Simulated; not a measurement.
# Au3Pd5, a composed functional: a self-consistent calculation at fixed positions

Program: an electronic-structure code (development build), plane waves with its own PAW datasets. The cell is a known structure type with other elements put in, then strained and with its atoms displaced. It was generated, and needn't be a real material.

## Input

Lengths are in Å, energies in eV and positions fractional. Keys for the starting density, mixing and convergence are left out.

```yaml
crystal:
  lattice:
    - [3.957523, 3.683463, -0.016191]
    - [4.022383, -3.753475, -0.04156]
    - [0.02839, -0.013462, -3.850224]
  atoms:
    - { symbol: Au, position: [0.248565, 0.230997, 0.481927] }
    - { symbol: Au, position: [0.764059, 0.77662, 0.48655] }
    - { symbol: Pd, position: [0.487447, 0.007612, 0.991079] }
    - { symbol: Pd, position: [0.004122, 0.514178, 0.984156] }
    - { symbol: Pd, position: [0.49338, 0.49068, 0.005563] }
    - { symbol: Au, position: [0.986244, 0.011957, 0.983054] }
    - { symbol: Pd, position: [0.226223, 0.795386, 0.504198] }
    - { symbol: Pd, position: [0.749055, 0.230793, 0.459518] }
kpoints:
  mp_grid: { grid: [2, 2, 3], shift: [0, 0, 0] }
magnetization:
  spin_polarized: false
scf:
  occupations: { method: fermi_dirac }
hamiltonian:
  pseudopotentials: { kind: paw }
  xc:
    exchange: hjs_pbesol
    correlation: pbesol
    exx: { coeff: 0.152, omega: 0.215 }
basis:
  ecutwfc: 420
```

## Result

The hybrid ran on the mesh above. Its free energy and density were then corrected to a 4×4×5 mesh, by adding the change that a PBEsol run showed between the two meshes.

- Free energy: -73687.1380 eV per cell, -9210.8923 eV per atom (its zero depends on the PAW datasets)
- Valence electrons: 147
- k-points at the start of the run: 8
- Spin: not polarised

Electrons near each atom are the smooth valence density's integral over a sphere (radii in Å: Au 1.40, Pd 1.40). The spheres may overlap, only waves up to 11 Å⁻¹ are summed, and the values aren't ionic charges.

| Atom | Electrons |
|---|---|
| Au 1 | 18.25 |
| Au 2 | 18.21 |
| Pd 3 | 17.66 |
| Pd 4 | 17.48 |
| Pd 5 | 17.38 |
| Au 6 | 18.34 |
| Pd 7 | 17.72 |
| Pd 8 | 17.67 |

Long-wave Fourier components of the smooth valence density, as its integral over the cell times exp(-iG·r), in electrons:

| h k l | d, Å | Re | Im |
|---|---|---|---|
| 0 1 0 | 5.487 | 11.5 | -2.12 |
| 1 0 0 | 5.393 | 4.36 | -0.77 |
| 1 1 0 | 3.989 | 0.01 | 4.38 |
| 0 0 1 | 3.850 | 0.09 | -2.72 |
| 1 -1 0 | 3.718 | 1.94 | -5.13 |
| 0 1 1 | 3.174 | -11.9 | -0.48 |
| 1 0 1 | 3.141 | 0.03 | 1.74 |
| 0 1 -1 | 3.130 | -4.50 | -1.63 |
| 1 0 -1 | 3.126 | -5.86 | -2.65 |
| 1 1 1 | 2.791 | 0.28 | -0.34 |
| 1 1 -1 | 2.750 | -0.53 | 2.14 |
| 0 2 0 | 2.744 | 2.57 | 0.94 |
| 2 0 0 | 2.696 | 0.36 | 2.23 |
| 1 -1 -1 | 2.683 | -1.50 | 3.69 |

This state isn't known to be the ground state.
